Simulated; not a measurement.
# NiHoC2F2S2Pr2, r2SCAN: a self-consistent calculation at fixed positions

Program: an electronic-structure code (development build), plane waves with its own PAW datasets. The cell is a stack of two films. It was generated, and needn't be a real material.

## Input

Lengths are in Å, energies in eV and positions fractional. Keys for the starting density, mixing and convergence are left out.

```yaml
crystal:
  lattice:
    - [3.677108, 0.012754, -0.031677]
    - [0.01313, 3.795497, 0.009419]
    - [-0.095562, 0.0276, 11.048805]
  atoms:
    - { symbol: Ni, position: [0.922653, 0.115324, 0.100042] }
    - { symbol: Ho, position: [0.491832, 0.573864, 0.192633] }
    - { symbol: C, position: [0.913084, 0.129225, 0.243792] }
    - { symbol: C, position: [0.952417, 0.630971, 0.047419] }
    - { symbol: F, position: [0.459246, 0.603087, 0.368801] }
    - { symbol: F, position: [0.968148, 0.066813, 0.367329] }
    - { symbol: S, position: [0.898388, 0.57412, 0.790665] }
    - { symbol: S, position: [0.459364, 0.045998, 0.592997] }
    - { symbol: Pr, position: [0.925132, 0.593081, 0.526151] }
    - { symbol: Pr, position: [0.40775, 0.069289, 0.886788] }
kpoints:
  mp_grid: { grid: [5, 5, 2], shift: [0.0, 0.0, 0.5] }
magnetization:
  spin_polarized: false
scf:
  occupations: { method: fermi_dirac, width: 0.1172 }
  lower_state_search: standard
hamiltonian:
  pseudopotentials: { kind: paw }
  xc: r2scan
total_charge: 2
basis:
  ecutwfc: 500
```

## Result

- Free energy: -35034.0388 eV per cell, -3503.4039 eV per atom (its zero depends on the PAW datasets)
- Energy extrapolated to zero smearing: -35033.4558 eV per cell
- Valence electrons: 97
- k-points at the start of the run: 25
- Spin: not polarised

Electrons near each atom are the smooth valence density's integral over a sphere (radii in Å: Ni 1.38, Ho 1.40, C 1.06, F 0.96, S 1.32, Pr 1.40). The spheres may overlap, only waves up to 11 Å⁻¹ are summed, and the values aren't ionic charges.

| Atom | Electrons |
|---|---|
| Ni 1 | 18.81 |
| Ho 2 | 19.21 |
| C 3 | 4.43 |
| C 4 | 3.51 |
| F 5 | 6.79 |
| F 6 | 6.81 |
| S 7 | 5.28 |
| S 8 | 5.40 |
| Pr 9 | 10.26 |
| Pr 10 | 10.18 |

Long-wave Fourier components of the smooth valence density, as its integral over the cell times exp(-iG·r), in electrons:

| h k l | d, Å | Re | Im |
|---|---|---|---|
| 0 0 1 | 11.047 | 9.81 | -25.8 |
| 0 0 2 | 5.524 | -1.72 | -12.4 |
| 0 1 0 | 3.795 | -1.36 | -0.06 |
| 0 0 3 | 3.683 | -19.3 | -3.34 |
| 1 0 0 | 3.677 | 2.35 | 8.55 |
| 0 1 1 | 3.595 | 9.27 | -2.74 |
| 0 1 -1 | 3.584 | 8.44 | -15.6 |
| 1 0 -1 | 3.507 | -4.02 | 0.07 |
| 1 0 1 | 3.471 | 6.18 | 3.36 |
| 0 1 2 | 3.136 | 6.16 | -0.32 |
| 0 1 -2 | 3.121 | 11.8 | -5.69 |
| 1 0 -2 | 3.085 | 5.95 | 8.99 |
| 1 0 2 | 3.037 | 23.8 | -4.76 |
| 0 0 4 | 2.762 | -17.6 | -3.35 |

This state isn't known to be the ground state.
